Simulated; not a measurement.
# BO4GeLi, r2SCAN: a self-consistent calculation at fixed positions

Program: an electronic-structure code (development build), plane waves with its own PAW datasets. The cell matches entry 4001743 of the Crystallography Open Database, at 0.971 times its volume per atom.

## Input

Lengths are in Å, energies in eV and positions fractional. Keys for the starting density, mixing and convergence are left out.

```yaml
crystal:
  lattice:
    - [0.0, 4.457576, 0.0]
    - [4.457576, 0.0, 0.0]
    - [2.228788, 2.228788, -3.416755]
  atoms:
    - { symbol: B, position: [0.75, 0.25, 0.5] }
    - { symbol: O, position: [0.4177, 0.3012, 0.7358] }
    - { symbol: O, position: [0.6988, 0.1535, 0.2642] }
    - { symbol: O, position: [0.8465, 0.963, 0.7358] }
    - { symbol: O, position: [0.037, 0.5823, 0.2642] }
    - { symbol: Ge, position: [0.0, 0.0, 0.0] }
    - { symbol: Li, position: [0.5, 0.5, 0.0] }
kpoints:
  mp_grid: { grid: [5, 5, 5], shift: [0.0, 0.0, 0.0] }
magnetization:
  spin_polarized: false
scf:
  occupations: { method: fermi_dirac }
  lower_state_search: "off"
hamiltonian:
  pseudopotentials: { kind: paw }
  xc: r2scan
basis:
  ecutwfc: 500
```

## Result

- Free energy: -6944.2917 eV per cell, -992.0417 eV per atom (its zero depends on the PAW datasets)
- Energy extrapolated to zero smearing: -6944.2917 eV per cell
- Valence electrons: 44
- k-points at the start of the run: 21
- Spin: not polarised

Electrons near each atom are the smooth valence density's integral over a sphere (radii in Å: B 1.15, O 0.95, Ge 1.40, Li 1.40). The spheres may overlap, only waves up to 11 Å⁻¹ are summed, and the values aren't ionic charges.

| Atom | Electrons |
|---|---|
| B 1 | 5.20 |
| O 2 | 5.97 |
| O 3 | 5.97 |
| O 4 | 5.97 |
| O 5 | 5.97 |
| Ge 6 | 15.22 |
| Li 7 | 3.56 |

Long-wave Fourier components of the smooth valence density, as its integral over the cell times exp(-iG·r), in electrons:

| h k l | d, Å | Re | Im |
|---|---|---|---|
| 0 1 0 | 3.733 | 10.2 | -6.76 |
| 0 1 1 | 3.733 | 10.2 | 6.76 |
| 1 0 0 | 3.733 | 10.2 | 6.76 |
| 1 0 1 | 3.733 | 10.2 | -6.76 |
| 0 0 1 | 3.417 | 9.00 | 0.00 |
| 1 1 1 | 3.152 | 8.33 | 0.00 |
| 1 -1 0 | 3.152 | 8.33 | 0.00 |
| 1 1 0 | 2.317 | 10.6 | 12.6 |
| 1 1 2 | 2.317 | 10.6 | -12.6 |
| 1 -1 1 | 2.317 | 10.6 | 12.6 |
| 1 -1 -1 | 2.317 | 10.6 | -12.6 |
| 0 2 1 | 2.229 | 0.12 | 0.00 |
| 2 0 1 | 2.229 | 0.12 | 0.00 |
| 0 1 2 | 2.028 | 4.56 | 2.31 |

This state isn't known to be the ground state.
